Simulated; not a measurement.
# Nb3Bi, PBEsol with spin-orbit coupling: a self-consistent calculation at fixed positions

Program: an electronic-structure code (development build), plane waves with its own PAW datasets. The cell is a known structure type with other elements put in, at an estimated volume. It was generated, and needn't be a real material.

## Input

Lengths are in Å, energies in eV and positions fractional. Keys for the starting density, mixing and convergence are left out.

```yaml
crystal:
  lattice:
    - [0.0, 3.59577, 3.59577]
    - [3.59577, 0.0, 3.59577]
    - [3.59577, 3.59577, 0.0]
  atoms:
    - { symbol: Nb, position: [0.25, 0.25, 0.25], spin: 1, spin_axis: [0.70711, 0.70711, 0.0] }
    - { symbol: Nb, position: [0.75, 0.75, 0.75], spin: 1, spin_axis: [0.70711, 0.70711, 0.0] }
    - { symbol: Bi, position: [0.0, 0.0, 0.0] }
    - { symbol: Nb, position: [0.5, 0.5, 0.5], spin: 1, spin_axis: [0.70711, 0.70711, 0.0] }
kpoints:
  mp_grid: { grid: [4, 4, 4], shift: [0.0, 0.0, 0.0] }
magnetization:
  noncollinear: true
  spin_orbit: true
scf:
  occupations: { method: fermi_dirac }
hamiltonian:
  pseudopotentials: { kind: paw_fr }
  xc: pbesol
basis:
  ecutwfc: 420
```

## Result

- Free energy: -25769.7875 eV per cell, -6442.4469 eV per atom (its zero depends on the PAW datasets)
- Energy extrapolated to zero smearing: -25769.6986 eV per cell
- Valence electrons: 54
- k-points at the start of the run: 18
- Spin: spinor wavefunctions, with every site's spin moment under 0.01 μB

Electrons near each atom are the smooth valence density's integral over a sphere (radii in Å: Nb 1.40, Bi 1.40). The spheres may overlap, only waves up to 11 Å⁻¹ are summed, and the values aren't ionic charges.

| Atom | Electrons |
|---|---|
| Nb 1 | 11.10 |
| Nb 2 | 11.10 |
| Bi 3 | 12.92 |
| Nb 4 | 11.11 |

Long-wave Fourier components of the smooth valence density, as the integral over the cell of the density times exp(-iG·r), in electrons:

| h k l | d, Å | Re | Im |
|---|---|---|---|
| 0 1 0 | 4.152 | 1.40 | 0.00 |
| 1 0 0 | 4.152 | 1.40 | 0.00 |
| 1 1 1 | 4.152 | 1.40 | 0.00 |
| 0 0 1 | 4.152 | 1.40 | 0.00 |
| 1 1 0 | 3.596 | 1.31 | 0.00 |
| 0 1 1 | 3.596 | 1.31 | 0.00 |
| 1 0 1 | 3.596 | 1.31 | 0.00 |
| 1 -1 0 | 2.543 | 22.8 | 0.00 |
| 1 2 1 | 2.543 | 22.8 | 0.00 |
| 2 1 1 | 2.543 | 22.8 | 0.00 |
| 0 1 -1 | 2.543 | 22.8 | 0.00 |
| 1 0 -1 | 2.543 | 22.8 | 0.00 |
| 1 1 2 | 2.543 | 22.8 | 0.00 |
| 1 2 0 | 2.168 | 0.82 | 0.00 |

This state isn't known to be the ground state.
